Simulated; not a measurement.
# PdBe2, r2SCAN: a self-consistent calculation at fixed positions

Program: an electronic-structure code (development build), plane waves with its own PAW datasets. The cell is a known structure type with other elements put in, then strained and with its atoms displaced. It was generated, and needn't be a real material.

## Input

Lengths are in Å, energies in eV and positions fractional. Keys for the starting density, mixing and convergence are left out.

```yaml
crystal:
  lattice:
    - [2.996888, -0.05884, -0.014491]
    - [-1.549401, 2.536459, 0.023866]
    - [-0.018412, 0.024385, 3.71356]
  atoms:
    - { symbol: Pd, position: [0.016965, 0.994528, 0.023965] }
    - { symbol: Be, position: [0.256167, 0.625583, 0.276707] }
    - { symbol: Be, position: [0.701728, 0.442466, 0.712078] }
kpoints:
  mp_grid: { grid: [7, 7, 5], shift: [0.0, 0.5, 0.0] }
magnetization:
  spin_polarized: false
scf:
  occupations: { method: fermi_dirac, width: 0.0213 }
  lower_state_search: "off"
hamiltonian:
  pseudopotentials: { kind: paw }
  xc: r2scan
basis:
  ecutwfc: 500
```

## Result

- Free energy: -7168.6366 eV per cell, -2389.5455 eV per atom (its zero depends on the PAW datasets)
- Energy extrapolated to zero smearing: -7168.6358 eV per cell
- Valence electrons: 22
- k-points at the start of the run: 123
- Spin: not polarised

Electrons near each atom are the smooth valence density's integral over a sphere (radii in Å: Pd 1.40, Be 1.31). The spheres may overlap, only waves up to 11 Å⁻¹ are summed, and the values aren't ionic charges.

| Atom | Electrons |
|---|---|
| Pd 1 | 18.35 |
| Be 2 | 3.96 |
| Be 3 | 3.37 |

Long-wave Fourier components of the smooth valence density, as its integral over the cell times exp(-iG·r), in electrons:

| h k l | d, Å | Re | Im |
|---|---|---|---|
| 0 0 1 | 3.713 | 12.9 | -2.04 |
| 1 -1 0 | 2.617 | 9.97 | -1.59 |
| 1 0 0 | 2.527 | 9.86 | -1.11 |
| 0 1 0 | 2.505 | 9.35 | 0.53 |
| 1 -1 -1 | 2.154 | 8.00 | -0.05 |
| 1 -1 1 | 2.124 | 7.87 | -2.22 |
| 1 0 -1 | 2.090 | 8.01 | 0.37 |
| 0 1 1 | 2.089 | 7.85 | -0.90 |
| 1 0 1 | 2.088 | 7.39 | -2.04 |
| 0 1 -1 | 2.064 | 7.51 | 1.47 |
| 0 0 2 | 1.857 | 6.17 | -1.94 |
| 1 -1 -2 | 1.525 | 4.17 | 0.64 |
| 1 -1 2 | 1.504 | 3.92 | -1.73 |
| 0 1 2 | 1.501 | 4.02 | -1.16 |

This state isn't known to be the ground state.
